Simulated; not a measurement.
# SnF2N2H4, r2SCAN with spin-orbit coupling: a self-consistent calculation at fixed positions

Program: an electronic-structure code (development build), plane waves with its own PAW datasets. The cell is strained, with displaced atoms. It was generated, and needn't be a real material.

## Input

Lengths are in Å, energies in eV and positions fractional. Keys for the starting density, mixing and convergence are left out.

```yaml
crystal:
  lattice:
    - [-0.028285, 3.282117, 0.007978]
    - [5.280808, -1.687608, -0.076916]
    - [1.410952, -0.023802, -4.90334]
  atoms:
    - { symbol: Sn, position: [0.999442, 0.005885, 0.005448] }
    - { symbol: F, position: [0.899944, 0.75408, 0.759155] }
    - { symbol: F, position: [0.141774, 0.24833, 0.240141] }
    - { symbol: "N", position: [0.600253, 0.211436, 0.76852] }
    - { symbol: "N", position: [0.378816, 0.76009, 0.234551] }
    - { symbol: H, position: [0.627595, 0.210736, 0.567695] }
    - { symbol: H, position: [0.371435, 0.772749, 0.42036] }
    - { symbol: H, position: [0.720179, 0.389147, 0.767837] }
    - { symbol: H, position: [0.285772, 0.604529, 0.229302] }
kpoints:
  mp_grid: { grid: [6, 4, 4], shift: [0.5, 0.0, 0.0] }
magnetization:
  noncollinear: true
  spin_orbit: true
scf:
  occupations: { method: fermi_dirac, width: 0.0195 }
hamiltonian:
  pseudopotentials: { kind: paw_fr }
  xc: r2scan
basis:
  ecutwfc: 500
```

## Result

- Free energy: -8483.4543 eV per cell, -942.6060 eV per atom (its zero depends on the PAW datasets)
- Energy extrapolated to zero smearing: -8483.4543 eV per cell
- Valence electrons: 42
- k-points at the start of the run: 48
- Spin: spinor wavefunctions, with every site's spin moment under 0.01 μB

Electrons near each atom are the smooth valence density's integral over a sphere (radii in Å: Sn 1.40, F 0.96, N 1.02, H 0.66). The spheres may overlap, only waves up to 11 Å⁻¹ are summed, and the values aren't ionic charges.

| Atom | Electrons |
|---|---|
| Sn 1 | 12.54 |
| F 2 | 6.73 |
| F 3 | 6.75 |
| N 4 | 5.46 |
| N 5 | 5.59 |
| H 6 | 0.92 |
| H 7 | 1.04 |
| H 8 | 1.12 |
| H 9 | 1.40 |

Long-wave Fourier components of the smooth valence density, as its integral over the cell times exp(-iG·r), in electrons:

| h k l | d, Å | Re | Im |
|---|---|---|---|
| 0 1 0 | 5.041 | 11.6 | -0.20 |
| 0 0 1 | 4.883 | 11.4 | -0.41 |
| 0 1 1 | 4.161 | 7.02 | 0.10 |
| 1 -1 0 | 3.135 | 9.28 | -0.43 |
| 1 0 0 | 3.107 | 9.79 | -1.42 |
| 0 1 -1 | 3.088 | 10.9 | -0.86 |
| 1 -1 -1 | 2.759 | -4.87 | 1.48 |
| 1 0 1 | 2.728 | -4.68 | 0.42 |
| 0 2 1 | 2.563 | 7.35 | -0.42 |
| 1 -1 1 | 2.532 | 19.5 | -0.98 |
| 1 0 -1 | 2.526 | 19.2 | -0.51 |
| 0 2 0 | 2.520 | -9.36 | -1.47 |
| 0 1 2 | 2.500 | 6.12 | -0.78 |
| 0 0 2 | 2.442 | -8.98 | -0.38 |

This state isn't known to be the ground state.
